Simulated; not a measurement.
# W2Si4Lu2Ag2, r2SCAN: a self-consistent calculation at fixed positions

Program: an electronic-structure code (development build), plane waves with its own PAW datasets. The cell is a stack of two films. It was generated, and needn't be a real material.

## Input

Lengths are in Å, energies in eV and positions fractional. Keys for the starting density, mixing and convergence are left out.

```yaml
crystal:
  lattice:
    - [3.561774, 0.00521, -0.024419]
    - [0.005235, 3.608054, -0.00771]
    - [-0.097974, -0.030782, 14.1702]
  atoms:
    - { symbol: W, position: [0.567746, 0.403675, 0.178764] }
    - { symbol: W, position: [0.035161, 0.394482, 0.387792] }
    - { symbol: Si, position: [0.554053, 0.855857, 0.026716] }
    - { symbol: Si, position: [0.041176, 0.885655, 0.251493] }
    - { symbol: Si, position: [0.05656, 0.87141, 0.120919] }
    - { symbol: Si, position: [0.591851, 0.862656, 0.326035] }
    - { symbol: Lu, position: [0.425128, 0.349164, 0.646299] }
    - { symbol: Lu, position: [0.404682, 0.360225, 0.90275] }
    - { symbol: Ag, position: [0.896061, 0.840366, 0.527879] }
    - { symbol: Ag, position: [0.936064, 0.84242, 0.799678] }
kpoints:
  mp_grid: { grid: [5, 5, 2], shift: [0.0, 0.5, 0.5] }
magnetization:
  spin_polarized: false
scf:
  occupations: { method: fermi_dirac }
  lower_state_search: "off"
hamiltonian:
  pseudopotentials: { kind: paw }
  xc: r2scan
basis:
  ecutwfc: 500
```

## Result

- Free energy: -68037.9703 eV per cell, -6803.7970 eV per atom (its zero depends on the PAW datasets)
- Energy extrapolated to zero smearing: -68037.8582 eV per cell
- Valence electrons: 132
- k-points at the start of the run: 25
- Spin: not polarised

Electrons near each atom are the smooth valence density's integral over a sphere (radii in Å: W 1.40, Si 1.40, Lu 1.40, Ag 1.40). The spheres may overlap, only waves up to 11 Å⁻¹ are summed, and the values aren't ionic charges.

| Atom | Electrons |
|---|---|
| W 1 | 12.52 |
| W 2 | 12.40 |
| Si 3 | 3.92 |
| Si 4 | 4.94 |
| Si 5 | 4.54 |
| Si 6 | 4.32 |
| Lu 7 | 22.70 |
| Lu 8 | 23.03 |
| Ag 9 | 18.24 |
| Ag 10 | 18.17 |

Long-wave Fourier components of the smooth valence density, as its integral over the cell times exp(-iG·r), in electrons:

| h k l | d, Å | Re | Im |
|---|---|---|---|
| 0 0 1 | 14.169 | -7.17 | 23.1 |
| 0 0 2 | 7.085 | -3.56 | 4.68 |
| 0 0 3 | 4.723 | -14.6 | 19.7 |
| 0 1 0 | 3.608 | -17.2 | -11.2 |
| 1 0 0 | 3.562 | -7.19 | -2.75 |
| 0 0 4 | 3.542 | -24.6 | 7.55 |
| 0 1 -1 | 3.500 | -7.11 | -8.01 |
| 0 1 1 | 3.493 | -2.38 | -6.16 |
| 1 0 -1 | 3.465 | -27.2 | -0.15 |
| 1 0 1 | 3.443 | -10.9 | -14.8 |
| 0 1 -2 | 3.221 | 3.91 | 2.66 |
| 0 1 2 | 3.209 | 0.16 | 1.73 |
| 1 0 -2 | 3.200 | -1.83 | -16.3 |
| 1 0 2 | 3.165 | 7.60 | 16.2 |

This state isn't known to be the ground state.
